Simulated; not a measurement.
# Fe4C4O12, PBE +U: a self-consistent calculation at fixed positions

Program: an electronic-structure code (development build), plane waves with its own PAW datasets. The cell matches entry 9014728 of the Crystallography Open Database, at 1.028 times its volume per atom.

## Input

Lengths are in Å, energies in eV and positions fractional. Keys for the starting density, mixing and convergence are left out.

```yaml
crystal:
  lattice:
    - [4.68068299, 2.70240045, 10.08073961]
    - [-2.3403415, 1.35120023, 5.04036981]
    - [0.0, -2.70239036, 5.04036981]
  atoms:
    - { symbol: Fe, position: [0.0, 0.0, 0.0] }
    - { symbol: Fe, position: [0.5, 0.0, 0.0] }
    - { symbol: Fe, position: [0.25, 0.5, 0.5] }
    - { symbol: Fe, position: [0.75, 0.5, 0.5] }
    - { symbol: C, position: [0.125, 0.25, 0.25] }
    - { symbol: C, position: [0.625, 0.25, 0.25] }
    - { symbol: C, position: [0.375, 0.75, 0.75] }
    - { symbol: C, position: [0.875, 0.75, 0.75] }
    - { symbol: O, position: [0.264, 0.972, 0.25] }
    - { symbol: O, position: [0.764, 0.972, 0.25] }
    - { symbol: O, position: [0.125, 0.528, 0.972] }
    - { symbol: O, position: [0.625, 0.528, 0.972] }
    - { symbol: O, position: [0.486, 0.25, 0.528] }
    - { symbol: O, position: [0.986, 0.25, 0.528] }
    - { symbol: O, position: [0.236, 0.028, 0.75] }
    - { symbol: O, position: [0.736, 0.028, 0.75] }
    - { symbol: O, position: [0.375, 0.472, 0.028] }
    - { symbol: O, position: [0.875, 0.472, 0.028] }
    - { symbol: O, position: [0.014, 0.75, 0.472] }
    - { symbol: O, position: [0.514, 0.75, 0.472] }
kpoints:
  mp_grid: { grid: [3, 5, 5], shift: [0.0, 0.0, 0.0] }
magnetization:
  spin_polarized: true
scf:
  occupations: { method: fermi_dirac, width: 0.0318 }
hamiltonian:
  pseudopotentials: { kind: paw }
  xc: pbe
  hubbard:
    projectors: all-electron-ortho-atomic
    sites: [{ species: Fe, l: d, u: 2.11, j: 0.65 }]
basis:
  ecutwfc: 420
```

## Result

- Free energy: -25727.4956 eV per cell, -1286.3748 eV per atom (its zero depends on the PAW datasets)
- Energy extrapolated to zero smearing: -25727.4956 eV per cell
- Valence electrons: 152
- k-points at the start of the run: 38 (the crystal's symmetry wasn't imposed)
- Spin: collinear
- Total spin moment of the cell: about 0.0 μB

Electrons near each atom are the smooth valence density's integral over a sphere (radii in Å: Fe 1.40, C 1.06, O 0.95). The spheres may overlap, only waves up to 11 Å⁻¹ are summed, and the values aren't ionic charges. The spin moments are the program's own, from other spheres that don't overlap.

| Atom | Electrons | Spin moment, μB |
|---|---|---|
| Fe 1 | 15.39 | 3.38 |
| Fe 2 | 15.39 | 3.38 |
| Fe 3 | 15.39 | -3.38 |
| Fe 4 | 15.39 | -3.38 |
| C 5 | 5.78 | 0.00 |
| C 6 | 5.78 | 0.00 |
| C 7 | 5.78 | 0.00 |
| C 8 | 5.78 | 0.00 |
| O 9 | 5.97 | 0.00 |
| O 10 | 5.97 | 0.00 |
| O 11 | 5.97 | 0.00 |
| O 12 | 5.97 | 0.00 |
| O 13 | 5.97 | 0.00 |
| O 14 | 5.97 | 0.00 |
| O 15 | 5.97 | 0.00 |
| O 16 | 5.97 | 0.00 |
| O 17 | 5.97 | 0.00 |
| O 18 | 5.97 | 0.00 |
| O 19 | 5.97 | 0.00 |
| O 20 | 5.97 | 0.00 |

Long-wave Fourier components of the smooth valence density, as its integral over the cell times exp(-iG·r), in electrons:

| h k l | d, Å | Re | Im |
|---|---|---|---|
| 0 1 0 | 3.915 | 0.06 | 0.00 |
| 0 0 1 | 3.915 | -0.06 | 0.00 |
| 2 1 0 | 3.572 | 27.1 | 0.00 |
| 2 0 1 | 3.572 | 27.1 | 0.00 |
| 0 1 1 | 3.572 | 26.9 | 0.00 |
| 2 2 1 | 2.765 | 61.4 | 0.00 |
| 4 1 1 | 2.765 | 61.4 | 0.00 |
| 2 1 2 | 2.765 | 61.4 | 0.00 |
| 4 2 2 | 2.520 | -12.6 | 0.00 |
| 4 2 1 | 2.424 | 0.33 | 0.00 |
| 4 1 2 | 2.424 | -0.33 | 0.00 |
| 0 1 -1 | 2.340 | 25.4 | 0.00 |
| 2 0 -1 | 2.340 | 25.3 | 0.00 |
| 2 -1 0 | 2.340 | 25.3 | 0.00 |

This state isn't known to be the ground state.
